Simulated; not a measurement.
# Si2Ba, a composed functional: a self-consistent calculation at fixed positions

Program: an electronic-structure code (development build), plane waves with its own PAW datasets. The cell is strained, with displaced atoms. It was generated, and needn't be a real material.

## Input

Lengths are in Å, energies in eV and positions fractional. Keys for the starting density, mixing and convergence are left out.

```yaml
crystal:
  lattice:
    - [2.236757, 3.867505, 0.000897]
    - [-2.234338, 3.866109, 0.001115]
    - [-0.00024, 0.001278, 4.91511]
  atoms:
    - { symbol: Si, position: [0.354929, 0.332688, 0.520125] }
    - { symbol: Si, position: [0.657095, 0.613585, 0.477911] }
    - { symbol: Ba, position: [0.030335, 0.019172, 0.995671] }
kpoints:
  mp_grid: { grid: [5, 5, 4], shift: [0.0, 0.5, 0.0] }
magnetization:
  spin_polarized: false
scf:
  occupations: { method: fermi_dirac }
  lower_state_search: "off"
hamiltonian:
  pseudopotentials: { kind: paw }
  xc: { exchange: { pbe: 0.6, slater: 0.4 }, correlation: pbe }
basis:
  ecutwfc: 420
```

## Result

- Free energy: -7095.0138 eV per cell, -2365.0046 eV per atom (its zero depends on the PAW datasets)
- Energy extrapolated to zero smearing: -7094.9848 eV per cell
- Valence electrons: 18
- k-points at the start of the run: 51
- Spin: not polarised

Electrons near each atom are the smooth valence density's integral over a sphere (radii in Å: Si 1.40, Ba 1.40). The spheres may overlap, only waves up to 11 Å⁻¹ are summed, and the values aren't ionic charges.

| Atom | Electrons |
|---|---|
| Si 1 | 3.17 |
| Si 2 | 3.18 |
| Ba 3 | 7.37 |

Long-wave Fourier components of the smooth valence density, as its integral over the cell times exp(-iG·r), in electrons:

| h k l | d, Å | Re | Im |
|---|---|---|---|
| 0 0 1 | 4.915 | 1.42 | 0.14 |
| 1 0 0 | 3.872 | 2.70 | -0.86 |
| 0 1 0 | 3.870 | 2.60 | -1.00 |
| 1 1 0 | 3.867 | 3.84 | -1.67 |
| 1 0 1 | 3.042 | 4.95 | -0.61 |
| 1 0 -1 | 3.041 | 4.40 | -0.80 |
| 0 1 1 | 3.041 | 5.05 | -0.04 |
| 0 1 -1 | 3.040 | 4.54 | -0.32 |
| 1 1 1 | 3.040 | 3.54 | -0.94 |
| 1 1 -1 | 3.038 | 4.05 | -1.05 |
| 0 0 2 | 2.458 | 2.82 | 0.12 |
| 1 -1 0 | 2.236 | 2.03 | -0.21 |
| 2 1 0 | 2.234 | 1.75 | -0.73 |
| 1 2 0 | 2.233 | 1.76 | -0.55 |

This state isn't known to be the ground state.
